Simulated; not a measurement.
# C4Y2B4, PBE: a self-consistent calculation at fixed positions

Program: an electronic-structure code (development build), plane waves with its own PAW datasets. The cell is a known structure type with other elements put in, at an estimated volume. It was generated, and needn't be a real material.

## Input

Lengths are in Å, energies in eV and positions fractional. Keys for the starting density, mixing and convergence are left out.

```yaml
crystal:
  lattice:
    - [3.68571, 0.0, 0.0]
    - [0.0, 3.68571, 0.0]
    - [0.0, 0.0, 7.641545]
  atoms:
    - { symbol: C, position: [0.173, 0.5, 0.25] }
    - { symbol: C, position: [0.5, 0.827, 0.75] }
    - { symbol: C, position: [0.827, 0.5, 0.25] }
    - { symbol: C, position: [0.5, 0.173, 0.75] }
    - { symbol: "Y", position: [0.0, 0.0, 0.0] }
    - { symbol: "Y", position: [0.0, 0.0, 0.5] }
    - { symbol: B, position: [0.5, 0.226, 0.25] }
    - { symbol: B, position: [0.226, 0.5, 0.75] }
    - { symbol: B, position: [0.5, 0.774, 0.25] }
    - { symbol: B, position: [0.774, 0.5, 0.75] }
kpoints:
  mp_grid: { grid: [5, 5, 3], shift: [0.5, 0.5, 0.5] }
magnetization:
  spin_polarized: false
scf:
  occupations: { method: fermi_dirac }
  lower_state_search: "off"
hamiltonian:
  pseudopotentials: { kind: paw }
  xc: pbe
basis:
  ecutwfc: 420
```

## Result

- Free energy: -9326.5664 eV per cell, -932.6566 eV per atom (its zero depends on the PAW datasets)
- Energy extrapolated to zero smearing: -9326.5287 eV per cell
- Valence electrons: 50
- k-points at the start of the run: 12
- Spin: not polarised

Electrons near each atom are the smooth valence density's integral over a sphere (radii in Å: C 1.06, Y 1.40, B 1.15). The spheres may overlap, only waves up to 11 Å⁻¹ are summed, and the values aren't ionic charges.

| Atom | Electrons |
|---|---|
| C 1 | 4.78 |
| C 2 | 4.78 |
| C 3 | 4.78 |
| C 4 | 4.78 |
| Y 5 | 8.95 |
| Y 6 | 8.95 |
| B 7 | 3.75 |
| B 8 | 3.75 |
| B 9 | 3.75 |
| B 10 | 3.75 |

Long-wave Fourier components of the smooth valence density, as its integral over the cell times exp(-iG·r), in electrons:

| h k l | d, Å | Re | Im |
|---|---|---|---|
| 0 0 2 | 3.821 | -5.81 | 0.00 |
| 0 1 0 | 3.686 | 6.78 | 0.00 |
| 1 0 0 | 3.686 | 6.78 | 0.00 |
| 0 1 1 | 3.320 | 0.00 | 3.70 |
| 0 1 -1 | 3.320 | 0.00 | -3.70 |
| 1 0 1 | 3.320 | 0.00 | -3.70 |
| 1 0 -1 | 3.320 | 0.00 | 3.70 |
| 0 1 2 | 2.653 | 13.2 | 0.00 |
| 0 1 -2 | 2.653 | 13.2 | 0.00 |
| 1 0 2 | 2.653 | 13.2 | 0.00 |
| 1 0 -2 | 2.653 | 13.2 | 0.00 |
| 1 1 0 | 2.606 | 4.05 | 0.00 |
| 1 -1 0 | 2.606 | 4.05 | 0.00 |
| 1 1 2 | 2.153 | 9.91 | 0.00 |

This state isn't known to be the ground state.
